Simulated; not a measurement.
# Rh2Li2O4, LDA with spin-orbit coupling: a self-consistent calculation at fixed positions

Program: an electronic-structure code (development build), plane waves with its own PAW datasets. The cell matches entry 1008161 of the Crystallography Open Database, at 0.989 times its volume per atom.

## Input

Lengths are in Å, energies in eV and positions fractional. Keys for the starting density, mixing and convergence are left out.

```yaml
crystal:
  lattice:
    - [1.504516, 0.868633, 4.749356]
    - [-1.504515, 2.6059, 0.0]
    - [4.513546, -0.868633, -4.749356]
  atoms:
    - { symbol: Rh, position: [0.0, 0.0, 0.0], spin: 1, spin_axis: [0.68291, -0.13143, -0.71859] }
    - { symbol: Rh, position: [0.5, 0.0, 0.5], spin: 1, spin_axis: [0.68291, -0.13143, -0.71859] }
    - { symbol: Li, position: [0.0, 0.5, 0.5] }
    - { symbol: Li, position: [0.5, 0.5, 0.0] }
    - { symbol: O, position: [0.0, 0.75, 0.25] }
    - { symbol: O, position: [0.5, 0.75, 0.75] }
    - { symbol: O, position: [0.0, 0.25, 0.75] }
    - { symbol: O, position: [0.5, 0.25, 0.25] }
kpoints:
  mp_grid: { grid: [4, 7, 4], shift: [0.0, 0.0, 0.0] }
magnetization:
  noncollinear: true
  spin_orbit: true
scf:
  occupations: { method: fermi_dirac, width: 0.012 }
hamiltonian:
  pseudopotentials: { kind: paw_fr }
  xc: lda
basis:
  ecutwfc: 420
```

## Result

- Free energy: -15184.9824 eV per cell, -1898.1228 eV per atom (its zero depends on the PAW datasets)
- Energy extrapolated to zero smearing: -15184.9824 eV per cell
- Valence electrons: 64
- k-points at the start of the run: 58
- Spin: spinor wavefunctions, with every site's spin moment under 0.01 μB

Electrons near each atom are the smooth valence density's integral over a sphere (radii in Å: Rh 1.40, Li 1.40, O 0.95). The spheres may overlap, only waves up to 11 Å⁻¹ are summed, and the values aren't ionic charges.

| Atom | Electrons |
|---|---|
| Rh 1 | 16.50 |
| Rh 2 | 16.50 |
| Li 3 | 3.39 |
| Li 4 | 3.39 |
| O 5 | 5.62 |
| O 6 | 5.62 |
| O 7 | 5.62 |
| O 8 | 5.62 |

Long-wave Fourier components of the smooth valence density, as its integral over the cell times exp(-iG·r), in electrons:

| h k l | d, Å | Re | Im |
|---|---|---|---|
| 1 0 -1 | 4.749 | 22.9 | 0.00 |
| 0 1 0 | 2.563 | 15.0 | 0.00 |
| 1 0 1 | 2.563 | 15.0 | 0.00 |
| 0 1 -2 | 2.563 | 15.0 | 0.00 |
| 1 1 -1 | 2.447 | 5.76 | 0.00 |
| 0 0 2 | 2.447 | 5.76 | 0.00 |
| 1 -1 1 | 2.447 | 5.76 | 0.00 |
| 2 0 -2 | 2.375 | 5.69 | 0.00 |
| 1 -1 -1 | 2.103 | 30.0 | 0.00 |
| 2 0 0 | 2.103 | 30.0 | 0.00 |
| 1 1 -3 | 2.103 | 30.0 | 0.00 |
| 2 1 -2 | 1.923 | 9.82 | 0.00 |
| 1 0 -3 | 1.923 | 9.82 | 0.00 |
| 2 -1 0 | 1.923 | 9.82 | 0.00 |

This state isn't known to be the ground state.
